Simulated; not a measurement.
# Pu2O2Cl2, PBEsol: a self-consistent calculation at fixed positions

Program: an electronic-structure code (development build), plane waves with its own PAW datasets. The cell is a known structure type with other elements put in, at an estimated volume. It was generated, and needn't be a real material.

## Input

Lengths are in Å, energies in eV and positions fractional. Keys for the starting density, mixing and convergence are left out.

```yaml
crystal:
  lattice:
    - [3.68972, 0.0, 0.0]
    - [0.0, 3.68972, 0.0]
    - [0.0, 0.0, 8.369876]
  atoms:
    - { symbol: Pu, position: [0.0, 0.5, 0.13] }
    - { symbol: Pu, position: [0.5, 0.0, 0.87] }
    - { symbol: O, position: [0.0, 0.0, 0.0] }
    - { symbol: O, position: [0.5, 0.5, 0.0] }
    - { symbol: Cl, position: [0.0, 0.5, 0.67] }
    - { symbol: Cl, position: [0.5, 0.0, 0.33] }
kpoints:
  mp_grid: { grid: [5, 5, 2], shift: [0.0, 0.0, 0.0] }
magnetization:
  spin_polarized: false
scf:
  occupations: { method: gaussian, width: 0.0216 }
  lower_state_search: "off"
hamiltonian:
  pseudopotentials: { kind: paw }
  xc: pbesol
basis:
  ecutwfc: 420
```

## Result

- Free energy: -33008.0441 eV per cell, -5501.3407 eV per atom (its zero depends on the PAW datasets)
- Energy extrapolated to zero smearing: -33008.0403 eV per cell
- Valence electrons: 58
- k-points at the start of the run: 12
- Spin: not polarised

Electrons near each atom are the smooth valence density's integral over a sphere (radii in Å: Pu 1.40, O 0.95, Cl 1.28). The spheres may overlap, only waves up to 11 Å⁻¹ are summed, and the values aren't ionic charges.

| Atom | Electrons |
|---|---|
| Pu 1 | 13.65 |
| Pu 2 | 13.65 |
| O 3 | 5.90 |
| O 4 | 5.90 |
| Cl 5 | 6.17 |
| Cl 6 | 6.17 |

Long-wave Fourier components of the smooth valence density, as the integral over the cell of the density times exp(-iG·r), in electrons:

| h k l | d, Å | Re | Im |
|---|---|---|---|
| 0 0 1 | 8.370 | 24.8 | 0.00 |
| 0 0 2 | 4.185 | 3.92 | 0.00 |
| 0 1 1 | 3.376 | 0.00 | 5.24 |
| 0 1 -1 | 3.376 | 0.00 | -5.24 |
| 1 0 1 | 3.376 | 0.00 | -5.24 |
| 1 0 -1 | 3.376 | 0.00 | 5.24 |
| 0 0 3 | 2.790 | 4.19 | 0.00 |
| 0 1 2 | 2.768 | 0.00 | 18.6 |
| 0 1 -2 | 2.768 | 0.00 | -18.6 |
| 1 0 2 | 2.768 | 0.00 | -18.6 |
| 1 0 -2 | 2.768 | 0.00 | 18.6 |
| 1 1 0 | 2.609 | -9.52 | 0.00 |
| 1 -1 0 | 2.609 | -9.52 | 0.00 |
| 1 1 1 | 2.491 | 2.42 | 0.00 |

This state isn't known to be the ground state.
